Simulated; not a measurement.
# O12Nd2Nb2Ba4, PBE +U: a self-consistent calculation at fixed positions

Program: an electronic-structure code (development build), plane waves with its own PAW datasets. The cell is a slab in vacuum. It was generated, and needn't be a real material.

## Input

Lengths are in Å, energies in eV and positions fractional. Keys for the starting density, mixing and convergence are left out.

```yaml
crystal:
  lattice:
    - [5.858297, 0.0, 0.0]
    - [-0.15353, -5.82361, 0.0]
    - [0.0, 0.0, 24.10311613]
  atoms:
    - { symbol: O, position: [0.817075, 0.881026, 0.45155585], spin: 0.0 }
    - { symbol: O, position: [0.271246, 0.388172, 0.63500243], spin: 0.0 }
    - { symbol: O, position: [0.658258, 0.602021, 0.36904896], spin: 0.0 }
    - { symbol: O, position: [0.13125, 0.125553, 0.55317983], spin: 0.0 }
    - { symbol: O, position: [0.408556, 0.381014, 0.4527378], spin: 0.0 }
    - { symbol: O, position: [0.88163, 0.893088, 0.64030237], spin: 0.0 }
    - { symbol: O, position: [0.087766, 0.143332, 0.3526515], spin: 0.0 }
    - { symbol: O, position: [0.563968, 0.647801, 0.53800812], spin: 0.0 }
    - { symbol: Nd, position: [0.10363, 0.129824, 0.45165048], spin: 3.0 }
    - { symbol: Nd, position: [0.575938, 0.650618, 0.63400098], spin: -3.0 }
    - { symbol: O, position: [0.857438, 0.434132, 0.46177722], spin: 0.0 }
    - { symbol: O, position: [0.32414, 0.945207, 0.6473485], spin: 0.0 }
    - { symbol: O, position: [0.351924, 0.829554, 0.4447384], spin: 0.0 }
    - { symbol: O, position: [0.831107, 0.337016, 0.62640286], spin: 0.0 }
    - { symbol: Nb, position: [0.616886, 0.631982, 0.45321356], spin: -1.0 }
    - { symbol: Nb, position: [0.085652, 0.152322, 0.63438561], spin: -1.0 }
    - { symbol: Ba, position: [0.111625, 0.616167, 0.36203875], spin: 0.0 }
    - { symbol: Ba, position: [0.599464, 0.133689, 0.54733229], spin: 0.0 }
    - { symbol: Ba, position: [0.619746, 0.117132, 0.36306474], spin: 0.0 }
    - { symbol: Ba, position: [0.094504, 0.636608, 0.54657003], spin: 0.0 }
kpoints:
  mp_grid: { grid: [3, 3, 1], shift: [0.5, 0.0, 0.0] }
magnetization:
  spin_polarized: true
scf:
  occupations: { method: fermi_dirac }
hamiltonian:
  pseudopotentials: { kind: paw }
  xc: pbe
  hubbard:
    projectors: all-electron-ortho-atomic
    sites:
      - { species: Nb, l: d, u_eff: 2.01 }
      - { species: Nd, l: f, u_eff: 5.27 }
efield:
  axis: 3
  dipole_correction: true
basis:
  ecutwfc: 420
```

## Result

- Free energy: -54392.6457 eV per cell, -2719.6323 eV per atom (its zero depends on the PAW datasets)
- Energy extrapolated to zero smearing: -54392.6456 eV per cell
- Valence electrons: 166
- k-points at the start of the run: 5
- Spin: collinear
- Total spin moment of the cell: about 0.0 μB

Electrons near each atom are the smooth valence density's integral over a sphere (radii in Å: O 0.95, Nd 1.40, Nb 1.40, Ba 1.40). The spheres may overlap, only waves up to 11 Å⁻¹ are summed, and the values aren't ionic charges. The spin moments are the program's own, from other spheres that don't overlap.

| Atom | Electrons | Spin moment, μB |
|---|---|---|
| O 1 | 5.84 | -0.01 |
| O 2 | 5.89 | 0.01 |
| O 3 | 5.63 | 0.00 |
| O 4 | 5.70 | -0.01 |
| O 5 | 5.79 | -0.01 |
| O 6 | 5.75 | 0.02 |
| O 7 | 5.55 | -0.01 |
| O 8 | 5.70 | 0.01 |
| Nd 9 | 11.73 | 2.83 |
| Nd 10 | 11.60 | -2.86 |
| O 11 | 5.80 | -0.01 |
| O 12 | 5.73 | 0.01 |
| O 13 | 5.74 | -0.01 |
| O 14 | 5.77 | 0.01 |
| Nb 15 | 12.60 | 0.00 |
| Nb 16 | 12.86 | 0.00 |
| Ba 17 | 7.36 | 0.00 |
| Ba 18 | 7.39 | 0.00 |
| Ba 19 | 7.35 | 0.00 |
| Ba 20 | 7.39 | 0.00 |

Long-wave Fourier components of the smooth valence density, as its integral over the cell times exp(-iG·r), in electrons:

| h k l | d, Å | Re | Im |
|---|---|---|---|
| 0 0 1 | 24.103 | -132 | 8.25 |
| 0 0 2 | 12.052 | 54.5 | -7.85 |
| 0 0 3 | 8.034 | 16.1 | -3.73 |
| 0 0 4 | 6.026 | -40.9 | 20.8 |
| 1 0 0 | 5.856 | 2.46 | 0.31 |
| 0 1 0 | 5.824 | -0.08 | -0.85 |
| 1 0 1 | 5.691 | 3.74 | -0.47 |
| 1 0 -1 | 5.691 | -4.80 | -2.12 |
| 0 1 1 | 5.661 | 3.33 | 3.07 |
| 0 1 -1 | 5.661 | -0.16 | -3.65 |
| 1 0 2 | 5.267 | -9.58 | 0.78 |
| 1 0 -2 | 5.267 | 2.38 | 5.44 |
| 0 1 2 | 5.244 | -8.55 | -1.47 |
| 0 1 -2 | 5.244 | -0.36 | 7.19 |

This state isn't known to be the ground state. An open f shell has many self-consistent states, and a run often ends in a higher one.
